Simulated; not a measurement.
# Ga4O6, r2SCAN: a self-consistent calculation at fixed positions

Program: an electronic-structure code (development build), plane waves with its own PAW datasets. The cell is a slab in vacuum. It was generated, and needn't be a real material.

## Input

Lengths are in Å, energies in eV and positions fractional. Keys for the starting density, mixing and convergence are left out.

```yaml
crystal:
  lattice:
    - [5.05415, 0.0, 0.0]
    - [-2.448321, -4.550218, 0.0]
    - [0.0, 0.0, 16.692554]
  atoms:
    - { symbol: Ga, position: [0.387604, 0.062852, 0.011098] }
    - { symbol: Ga, position: [0.468109, 0.195331, 0.205428] }
    - { symbol: Ga, position: [0.788803, 0.830995, 0.090366] }
    - { symbol: Ga, position: [0.062084, 0.405815, 0.131082] }
    - { symbol: O, position: [0.788421, 0.558325, 0.154965] }
    - { symbol: O, position: [0.361077, 0.656419, 0.058149] }
    - { symbol: O, position: [0.323402, 0.487007, 0.227594] }
    - { symbol: O, position: [0.728542, 0.03442, 0.181904] }
    - { symbol: O, position: [0.799291, 0.216411, 0.042882] }
    - { symbol: O, position: [0.219341, 0.113591, 0.113355] }
kpoints:
  mp_grid: { grid: [4, 4, 1], shift: [0.0, 0.0, 0.0] }
magnetization:
  spin_polarized: false
scf:
  occupations: { method: fermi_dirac, width: 0.0175 }
  lower_state_search: "off"
hamiltonian:
  pseudopotentials: { kind: paw }
  xc: r2scan
basis:
  ecutwfc: 500
```

## Result

- Free energy: -18567.7345 eV per cell, -1856.7734 eV per atom (its zero depends on the PAW datasets)
- Energy extrapolated to zero smearing: -18567.7316 eV per cell
- Valence electrons: 88
- k-points at the start of the run: 10
- Spin: not polarised

Electrons near each atom are the smooth valence density's integral over a sphere (radii in Å: Ga 1.40, O 0.95). The spheres may overlap, only waves up to 11 Å⁻¹ are summed, and the values aren't ionic charges.

| Atom | Electrons |
|---|---|
| Ga 1 | 12.05 |
| Ga 2 | 12.47 |
| Ga 3 | 12.94 |
| Ga 4 | 13.09 |
| O 5 | 5.81 |
| O 6 | 5.67 |
| O 7 | 5.51 |
| O 8 | 5.69 |
| O 9 | 5.69 |
| O 10 | 5.79 |

Long-wave Fourier components of the smooth valence density, as its integral over the cell times exp(-iG·r), in electrons:

| h k l | d, Å | Re | Im |
|---|---|---|---|
| 0 0 1 | 16.693 | 58.2 | -53.3 |
| 0 0 2 | 8.346 | 4.53 | -55.4 |
| 0 0 3 | 5.564 | -17.3 | -21.3 |
| 0 1 0 | 4.550 | 6.61 | -14.6 |
| 1 0 0 | 4.451 | -8.55 | -1.18 |
| 0 1 1 | 4.390 | -2.05 | -3.62 |
| 0 1 -1 | 4.390 | 19.9 | -8.52 |
| 1 -1 0 | 4.386 | -2.31 | 0.87 |
| 1 0 1 | 4.301 | -1.83 | 4.00 |
| 1 0 -1 | 4.301 | -3.85 | -3.87 |
| 1 -1 1 | 4.242 | -0.86 | -1.31 |
| 1 -1 -1 | 4.242 | -5.87 | 2.78 |
| 0 0 4 | 4.173 | -4.51 | 0.37 |
| 0 1 2 | 3.995 | 6.39 | 7.44 |

This state isn't known to be the ground state.
